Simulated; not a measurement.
# DyC2Ni, LDA: a self-consistent calculation at fixed positions

Program: an electronic-structure code (development build), plane waves with its own PAW datasets. The cell matches entry 1540777 of the Crystallography Open Database, at 1.008 times its volume per atom.

## Input

Lengths are in Å, energies in eV and positions fractional. Keys for the starting density, mixing and convergence are left out.

```yaml
crystal:
  lattice:
    - [-3.56171273, 0.0, 0.0]
    - [0.0, -2.25113882, 3.01722793]
    - [0.0, 2.25113882, 3.01722793]
  atoms:
    - { symbol: Dy, position: [0.0, 0.0, 0.0] }
    - { symbol: C, position: [0.5, 0.145, 0.453] }
    - { symbol: C, position: [0.5, 0.453, 0.145] }
    - { symbol: Ni, position: [0.5, 0.622, 0.622] }
kpoints:
  mp_grid: { grid: [5, 5, 5], shift: [0.0, 0.5, 0.5] }
magnetization:
  spin_polarized: true
scf:
  occupations: { method: fermi_dirac }
hamiltonian:
  pseudopotentials: { kind: paw }
  xc: lda
basis:
  ecutwfc: 420
```

## Result

- Free energy: -16651.2847 eV per cell, -4162.8212 eV per atom (its zero depends on the PAW datasets)
- Energy extrapolated to zero smearing: -16651.1088 eV per cell
- Valence electrons: 46
- k-points at the start of the run: 27
- Spin: collinear
- Total spin moment of the cell: about 4.7 μB

Electrons near each atom are the smooth valence density's integral over a sphere (radii in Å: Dy 1.40, C 1.06, Ni 1.38). The spheres may overlap, only waves up to 11 Å⁻¹ are summed, and the values aren't ionic charges. The spin moments are the program's own, from other spheres that don't overlap.

| Atom | Electrons | Spin moment, μB |
|---|---|---|
| Dy 1 | 17.92 | 4.69 |
| C 2 | 4.20 | -0.01 |
| C 3 | 4.20 | -0.01 |
| Ni 4 | 18.51 | 0.03 |

Long-wave Fourier components of the smooth valence density, as its integral over the cell times exp(-iG·r), in electrons:

| h k l | d, Å | Re | Im |
|---|---|---|---|
| 0 0 1 | 3.609 | 2.64 | 7.28 |
| 0 1 0 | 3.609 | 2.64 | 7.28 |
| 1 0 0 | 3.562 | -6.00 | 0.00 |
| 0 1 1 | 3.017 | 9.24 | -11.0 |
| 1 0 1 | 2.535 | 20.5 | -6.57 |
| 1 0 -1 | 2.535 | 20.5 | 6.57 |
| 1 1 0 | 2.535 | 20.5 | -6.57 |
| 1 -1 0 | 2.535 | 20.5 | 6.57 |
| 1 1 1 | 2.302 | 12.3 | 9.75 |
| 1 -1 -1 | 2.302 | 12.3 | -9.75 |
| 0 1 -1 | 2.251 | 20.1 | 0.00 |
| 1 1 -1 | 1.903 | -1.16 | 0.00 |
| 1 -1 1 | 1.903 | -1.16 | 0.00 |
| 0 1 2 | 1.837 | 14.9 | 7.89 |

This state isn't known to be the ground state. An open f shell has many self-consistent states, and a run often ends in a higher one.
